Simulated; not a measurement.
# Na4Se4C4N4, r2SCAN: a self-consistent calculation at fixed positions

Program: an electronic-structure code (development build), plane waves with its own PAW datasets. The cell is a known structure type with other elements put in, at an estimated volume. It was generated, and needn't be a real material.

## Input

Lengths are in Å, energies in eV and positions fractional. Keys for the starting density, mixing and convergence are left out.

```yaml
crystal:
  lattice:
    - [13.777999, 0.0, 0.0]
    - [0.0, 4.21166, 0.0]
    - [0.0, 0.0, 5.828361]
  atoms:
    - { symbol: Na, position: [0.3919, 0.25, 0.9337] }
    - { symbol: Na, position: [0.1081, 0.75, 0.4337] }
    - { symbol: Na, position: [0.8919, 0.25, 0.5663] }
    - { symbol: Na, position: [0.6081, 0.75, 0.0663] }
    - { symbol: Se, position: [0.1856, 0.25, 0.1137] }
    - { symbol: Se, position: [0.3144, 0.75, 0.6137] }
    - { symbol: Se, position: [0.6856, 0.25, 0.3863] }
    - { symbol: Se, position: [0.8144, 0.75, 0.8863] }
    - { symbol: C, position: [0.1127, 0.25, 0.8758] }
    - { symbol: C, position: [0.3873, 0.75, 0.3758] }
    - { symbol: C, position: [0.6127, 0.25, 0.6242] }
    - { symbol: C, position: [0.8873, 0.75, 0.1242] }
    - { symbol: "N", position: [0.0627, 0.25, 0.7066] }
    - { symbol: "N", position: [0.4373, 0.75, 0.2066] }
    - { symbol: "N", position: [0.5627, 0.25, 0.7934] }
    - { symbol: "N", position: [0.9373, 0.75, 0.2934] }
kpoints:
  mp_grid: { grid: [2, 4, 3], shift: [0.0, 0.5, 0.0] }
magnetization:
  spin_polarized: false
scf:
  occupations: { method: fermi_dirac }
  lower_state_search: "off"
hamiltonian:
  pseudopotentials: { kind: paw }
  xc: r2scan
basis:
  ecutwfc: 500
```

## Result

- Free energy: -30417.5536 eV per cell, -1901.0971 eV per atom (its zero depends on the PAW datasets)
- Energy extrapolated to zero smearing: -30417.5536 eV per cell
- Valence electrons: 136
- k-points at the start of the run: 8
- Spin: not polarised

Electrons near each atom are the smooth valence density's integral over a sphere (radii in Å: Na 1.40, Se 1.40, C 1.06, N 1.02). The spheres may overlap, only waves up to 11 Å⁻¹ are summed, and the values aren't ionic charges.

| Atom | Electrons |
|---|---|
| Na 1 | 8.21 |
| Na 2 | 8.21 |
| Na 3 | 8.21 |
| Na 4 | 8.21 |
| Se 5 | 15.46 |
| Se 6 | 15.46 |
| Se 7 | 15.46 |
| Se 8 | 15.46 |
| C 9 | 4.72 |
| C 10 | 4.72 |
| C 11 | 4.72 |
| C 12 | 4.72 |
| N 13 | 5.25 |
| N 14 | 5.25 |
| N 15 | 5.25 |
| N 16 | 5.25 |

Long-wave Fourier components of the smooth valence density, as its integral over the cell times exp(-iG·r), in electrons:

| h k l | d, Å | Re | Im |
|---|---|---|---|
| 2 0 0 | 6.889 | -18.2 | 0.00 |
| 1 0 1 | 5.368 | -3.28 | 0.00 |
| 1 0 -1 | 5.368 | -3.28 | 0.00 |
| 2 0 1 | 4.449 | -17.3 | 0.00 |
| 2 0 -1 | 4.449 | 17.3 | 0.00 |
| 3 0 1 | 3.607 | -28.1 | 0.00 |
| 3 0 -1 | 3.607 | -28.1 | 0.00 |
| 2 1 0 | 3.593 | -28.4 | 0.00 |
| 2 -1 0 | 3.593 | 28.4 | 0.00 |
| 4 0 0 | 3.445 | -37.3 | 0.00 |
| 0 1 1 | 3.414 | 2.14 | 0.00 |
| 0 1 -1 | 3.414 | -2.14 | 0.00 |
| 1 1 1 | 3.313 | -50.9 | 0.00 |
| 1 1 -1 | 3.313 | -50.9 | 0.00 |

This state isn't known to be the ground state.
